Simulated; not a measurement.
# As2Au2Na2, PBE: a self-consistent calculation at fixed positions

Program: an electronic-structure code (development build), plane waves with its own PAW datasets. The cell is a known structure type with other elements put in, at an estimated volume. It was generated, and needn't be a real material.

## Input

Lengths are in Å, energies in eV and positions fractional. Keys for the starting density, mixing and convergence are left out.

```yaml
crystal:
  lattice:
    - [4.364634, 0.0, 0.0]
    - [-2.182317, 3.779886, 0.0]
    - [0.0, 0.0, 8.107114]
  atoms:
    - { symbol: As, position: [0.3333, 0.6667, 0.75] }
    - { symbol: As, position: [0.6666, 0.3333, 0.25] }
    - { symbol: Au, position: [0.3333, 0.6667, 0.25] }
    - { symbol: Au, position: [0.6666, 0.3333, 0.75] }
    - { symbol: Na, position: [0.0, 0.0, 0.0] }
    - { symbol: Na, position: [0.0, 0.0, 0.5] }
kpoints:
  mp_grid: { grid: [5, 5, 3], shift: [0.0, 0.0, 0.0] }
magnetization:
  spin_polarized: false
scf:
  occupations: { method: gaussian, width: 0.2179 }
  lower_state_search: "off"
hamiltonian:
  pseudopotentials: { kind: paw }
  xc: pbe
basis:
  ecutwfc: 420
```

## Result

- Free energy: -38985.6337 eV per cell, -6497.6056 eV per atom (its zero depends on the PAW datasets)
- Energy extrapolated to zero smearing: -38985.5936 eV per cell
- Valence electrons: 86
- k-points at the start of the run: 18
- Spin: not polarised

Electrons near each atom are the smooth valence density's integral over a sphere (radii in Å: As 1.40, Au 1.40, Na 1.40). The spheres may overlap, only waves up to 11 Å⁻¹ are summed, and the values aren't ionic charges.

| Atom | Electrons |
|---|---|
| As 1 | 14.11 |
| As 2 | 14.11 |
| Au 3 | 17.92 |
| Au 4 | 17.92 |
| Na 5 | 8.27 |
| Na 6 | 8.27 |

Long-wave Fourier components of the smooth valence density, as its integral over the cell times exp(-iG·r), in electrons:

| h k l | d, Å | Re | Im |
|---|---|---|---|
| 0 0 2 | 4.054 | -37.5 | 0.00 |
| 0 1 0 | 3.780 | -10.9 | 0.00 |
| 1 0 0 | 3.780 | -10.9 | -0.01 |
| 1 -1 0 | 3.780 | -10.9 | -0.01 |
| 0 1 1 | 3.426 | 3.67 | 0.00 |
| 0 1 -1 | 3.426 | -3.67 | 0.00 |
| 1 0 1 | 3.426 | -3.67 | 0.00 |
| 1 0 -1 | 3.426 | 3.67 | 0.00 |
| 1 -1 1 | 3.426 | 3.67 | 0.00 |
| 1 -1 -1 | 3.426 | -3.67 | 0.00 |
| 0 1 2 | 2.764 | 33.0 | 0.00 |
| 0 1 -2 | 2.764 | 33.0 | 0.00 |
| 1 0 2 | 2.764 | 33.1 | 0.01 |
| 1 0 -2 | 2.764 | 33.1 | 0.01 |

This state isn't known to be the ground state.
